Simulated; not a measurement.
# Br8PdGa2, PBE: a self-consistent calculation at fixed positions

Program: an electronic-structure code (development build), plane waves with its own PAW datasets. The cell is disordered. It was generated, and needn't be a real material.

## Input

Lengths are in Å, energies in eV and positions fractional. Keys for the starting density, mixing and convergence are left out.

```yaml
crystal:
  lattice:
    - [7.026752, -0.188933, -1.59815]
    - [0.327978, 7.346878, 1.261122]
    - [-0.497533, -0.863287, 8.04324]
  atoms:
    - { symbol: Br, position: [0.054622, 0.893554, 0.712671] }
    - { symbol: Br, position: [0.437961, 0.958523, 0.043184] }
    - { symbol: Br, position: [0.874952, 0.732404, 0.054676] }
    - { symbol: Br, position: [0.292666, 0.534073, 0.079674] }
    - { symbol: Br, position: [0.183602, 0.150918, 0.27168] }
    - { symbol: Br, position: [0.798537, 0.212173, 0.815925] }
    - { symbol: Pd, position: [0.729111, 0.312755, 0.199614] }
    - { symbol: Br, position: [0.603606, 0.978436, 0.473357] }
    - { symbol: Br, position: [0.462459, 0.679714, 0.745711] }
    - { symbol: Ga, position: [0.180757, 0.319098, 0.650154] }
    - { symbol: Ga, position: [0.771862, 0.563683, 0.538392] }
kpoints:
  mp_grid: { grid: [3, 3, 3], shift: [0.0, 0.0, 0.5] }
magnetization:
  spin_polarized: false
scf:
  occupations: { method: fermi_dirac }
  lower_state_search: "off"
hamiltonian:
  pseudopotentials: { kind: paw }
  xc: pbe
basis:
  ecutwfc: 420
```

## Result

- Free energy: -36800.4672 eV per cell, -3345.4970 eV per atom (its zero depends on the PAW datasets)
- Energy extrapolated to zero smearing: -36800.1506 eV per cell
- Valence electrons: 100
- k-points at the start of the run: 14
- Spin: not polarised

Electrons near each atom are the smooth valence density's integral over a sphere (radii in Å: Br 1.40, Pd 1.40, Ga 1.40). The spheres may overlap, only waves up to 11 Å⁻¹ are summed, and the values aren't ionic charges.

| Atom | Electrons |
|---|---|
| Br 1 | 5.82 |
| Br 2 | 5.76 |
| Br 3 | 5.80 |
| Br 4 | 5.78 |
| Br 5 | 5.80 |
| Br 6 | 5.86 |
| Pd 7 | 16.68 |
| Br 8 | 5.79 |
| Br 9 | 5.83 |
| Ga 10 | 11.36 |
| Ga 11 | 11.38 |

Long-wave Fourier components of the smooth valence density, as its integral over the cell times exp(-iG·r), in electrons:

| h k l | d, Å | Re | Im |
|---|---|---|---|
| 0 0 1 | 7.775 | -2.29 | 0.63 |
| 0 1 0 | 7.448 | -9.86 | -13.3 |
| 1 0 0 | 6.926 | 0.91 | 13.9 |
| 1 0 -1 | 6.072 | -16.3 | -9.76 |
| 0 1 1 | 5.538 | -6.61 | 1.15 |
| 0 1 -1 | 5.232 | 15.6 | 1.71 |
| 1 -1 0 | 5.082 | -4.00 | -3.45 |
| 1 1 0 | 5.062 | -1.38 | -13.3 |
| 1 -1 -1 | 4.820 | 2.00 | -12.5 |
| 1 1 -1 | 4.600 | 16.2 | 16.6 |
| 1 0 1 | 4.581 | 8.49 | 3.58 |
| 1 1 1 | 3.957 | 14.7 | 0.74 |
| 0 0 2 | 3.887 | -6.98 | -27.0 |
| 1 0 -2 | 3.878 | -3.41 | 8.73 |

This state isn't known to be the ground state.
